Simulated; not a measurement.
# Cd4Tl4Bi4, r2SCAN: a self-consistent calculation at fixed positions

Program: an electronic-structure code (development build), plane waves with its own PAW datasets. The cell is a known structure type with other elements put in, at an estimated volume, with no exact symmetry. It was generated, and needn't be a real material.

## Input

Lengths are in Å, energies in eV and positions fractional. Keys for the starting density, mixing and convergence are left out.

```yaml
crystal:
  lattice:
    - [8.72358389, 0.24778607, 0.03165075]
    - [0.14802951, 4.91730205, -0.00568215]
    - [0.03295485, -0.00990326, 8.72770881]
  atoms:
    - { symbol: Cd, position: [0.848866, 0.720712, 0.438209] }
    - { symbol: Cd, position: [0.668556, 0.248669, 0.929633] }
    - { symbol: Cd, position: [0.31126, 0.729355, 0.065366] }
    - { symbol: Cd, position: [0.142247, 0.262708, 0.57337] }
    - { symbol: Tl, position: [0.516569, 0.790121, 0.69971] }
    - { symbol: Tl, position: [0.994265, 0.284145, 0.148999] }
    - { symbol: Tl, position: [0.99346, 0.774167, 0.802972] }
    - { symbol: Tl, position: [0.526869, 0.217793, 0.318411] }
    - { symbol: Bi, position: [0.705041, 0.805276, 0.078969] }
    - { symbol: Bi, position: [0.807264, 0.21801, 0.608427] }
    - { symbol: Bi, position: [0.178167, 0.788711, 0.424364] }
    - { symbol: Bi, position: [0.306607, 0.283353, 0.929043] }
kpoints:
  mp_grid: { grid: [2, 4, 2], shift: [0.0, 0.0, 0.5] }
magnetization:
  spin_polarized: false
scf:
  occupations: { method: fermi_dirac }
  lower_state_search: "off"
hamiltonian:
  pseudopotentials: { kind: paw }
  xc: r2scan
basis:
  ecutwfc: 500
```

## Result

- Free energy: -128549.8851 eV per cell, -10712.4904 eV per atom (its zero depends on the PAW datasets)
- Energy extrapolated to zero smearing: -128549.8496 eV per cell
- Valence electrons: 192
- k-points at the start of the run: 8
- Spin: not polarised

Electrons near each atom are the smooth valence density's integral over a sphere (radii in Å: Cd 1.40, Tl 1.40, Bi 1.40). The spheres may overlap, only waves up to 11 Å⁻¹ are summed, and the values aren't ionic charges.

| Atom | Electrons |
|---|---|
| Cd 1 | 18.72 |
| Cd 2 | 18.82 |
| Cd 3 | 18.80 |
| Cd 4 | 18.76 |
| Tl 5 | 11.19 |
| Tl 6 | 11.20 |
| Tl 7 | 11.24 |
| Tl 8 | 11.18 |
| Bi 9 | 12.96 |
| Bi 10 | 12.95 |
| Bi 11 | 12.94 |
| Bi 12 | 12.99 |

Long-wave Fourier components of the smooth valence density, as its integral over the cell times exp(-iG·r), in electrons:

| h k l | d, Å | Re | Im |
|---|---|---|---|
| 0 0 1 | 8.727 | 3.87 | 5.69 |
| 1 0 0 | 8.712 | 8.94 | 4.53 |
| 1 0 1 | 6.189 | -34.3 | -0.88 |
| 1 0 -1 | 6.143 | -28.5 | -2.90 |
| 0 1 0 | 4.911 | 3.95 | -0.90 |
| 1 1 0 | 4.389 | -1.20 | 9.49 |
| 0 0 2 | 4.364 | 40.3 | -4.91 |
| 2 0 0 | 4.356 | -24.5 | -6.72 |
| 0 1 -1 | 4.285 | -17.3 | -5.55 |
| 0 1 1 | 4.275 | 11.7 | -0.95 |
| 1 -1 0 | 4.175 | -8.39 | 3.52 |
| 1 1 1 | 3.924 | 20.0 | 8.43 |
| 1 1 -1 | 3.919 | 16.0 | 4.83 |
| 1 0 2 | 3.913 | -1.80 | -13.2 |

This state isn't known to be the ground state.
